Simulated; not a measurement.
# Bi2F9PbNb2, PBE: a self-consistent calculation at fixed positions

Program: an electronic-structure code (development build), plane waves with its own PAW datasets. The cell is a known structure type with other elements put in, then strained and with its atoms displaced. It was generated, and needn't be a real material.

## Input

Lengths are in Å, energies in eV and positions fractional. Keys for the starting density, mixing and convergence are left out.

```yaml
crystal:
  lattice:
    - [-2.836539, 2.924401, -0.101241]
    - [3.104876, -0.201885, 13.620482]
    - [2.796951, 2.884892, 0.022724]
  atoms:
    - { symbol: Bi, position: [0.206777, 0.401718, 0.821998] }
    - { symbol: Bi, position: [0.825024, 0.587791, 0.254717] }
    - { symbol: F, position: [0.236, 0.494958, 0.209497] }
    - { symbol: F, position: [0.506591, 0.003013, 0.524939] }
    - { symbol: Pb, position: [0.003943, 0.992653, 0.009767] }
    - { symbol: F, position: [0.087332, 0.172585, 0.422744] }
    - { symbol: F, position: [0.356858, 0.82026, 0.100631] }
    - { symbol: Nb, position: [0.418645, 0.823731, 0.603772] }
    - { symbol: Nb, position: [0.57141, 0.169175, 0.439074] }
    - { symbol: F, position: [0.328542, 0.642508, 0.725396] }
    - { symbol: F, position: [0.635109, 0.348793, 0.360952] }
    - { symbol: F, position: [0.906657, 0.819919, 0.590115] }
    - { symbol: F, position: [0.63939, 0.177913, 0.920774] }
    - { symbol: F, position: [0.735837, 0.49847, 0.758275] }
kpoints:
  mp_grid: { grid: [5, 2, 5], shift: [0.0, 0.5, 0.5] }
magnetization:
  spin_polarized: false
scf:
  occupations: { method: fermi_dirac }
  lower_state_search: "off"
hamiltonian:
  pseudopotentials: { kind: paw }
  xc: pbe
basis:
  ecutwfc: 420
```

## Result

- Free energy: -53076.1269 eV per cell, -3791.1519 eV per atom (its zero depends on the PAW datasets)
- Energy extrapolated to zero smearing: -53075.9156 eV per cell
- Valence electrons: 133
- k-points at the start of the run: 25
- Spin: not polarised

Electrons near each atom are the smooth valence density's integral over a sphere (radii in Å: Bi 1.40, F 0.96, Pb 1.40, Nb 1.40). The spheres may overlap, only waves up to 11 Å⁻¹ are summed, and the values aren't ionic charges.

| Atom | Electrons |
|---|---|
| Bi 1 | 12.64 |
| Bi 2 | 12.61 |
| F 3 | 6.73 |
| F 4 | 6.66 |
| Pb 5 | 11.89 |
| F 6 | 6.76 |
| F 7 | 6.77 |
| Nb 8 | 11.46 |
| Nb 9 | 11.48 |
| F 10 | 6.62 |
| F 11 | 6.63 |
| F 12 | 6.76 |
| F 13 | 6.77 |
| F 14 | 6.73 |

Long-wave Fourier components of the smooth valence density, as its integral over the cell times exp(-iG·r), in electrons:

| h k l | d, Å | Re | Im |
|---|---|---|---|
| 0 1 0 | 13.545 | -2.03 | -0.38 |
| 0 2 0 | 6.773 | 9.54 | 0.85 |
| 0 3 0 | 4.515 | -23.2 | -0.67 |
| 1 -1 0 | 4.053 | -11.7 | -1.63 |
| 1 0 0 | 3.994 | -9.10 | -1.95 |
| 0 1 1 | 3.980 | -11.3 | 1.73 |
| 0 0 1 | 3.966 | -10.6 | 2.63 |
| 1 -2 0 | 3.780 | -0.74 | 1.87 |
| 0 2 1 | 3.686 | 2.92 | 1.82 |
| 0 1 -1 | 3.653 | -0.57 | 0.04 |
| 1 1 0 | 3.642 | 3.02 | 3.28 |
| 0 4 0 | 3.386 | -7.70 | -1.47 |
| 1 -3 0 | 3.334 | 22.4 | -5.06 |
| 0 3 1 | 3.246 | 22.5 | 0.61 |

This state isn't known to be the ground state.
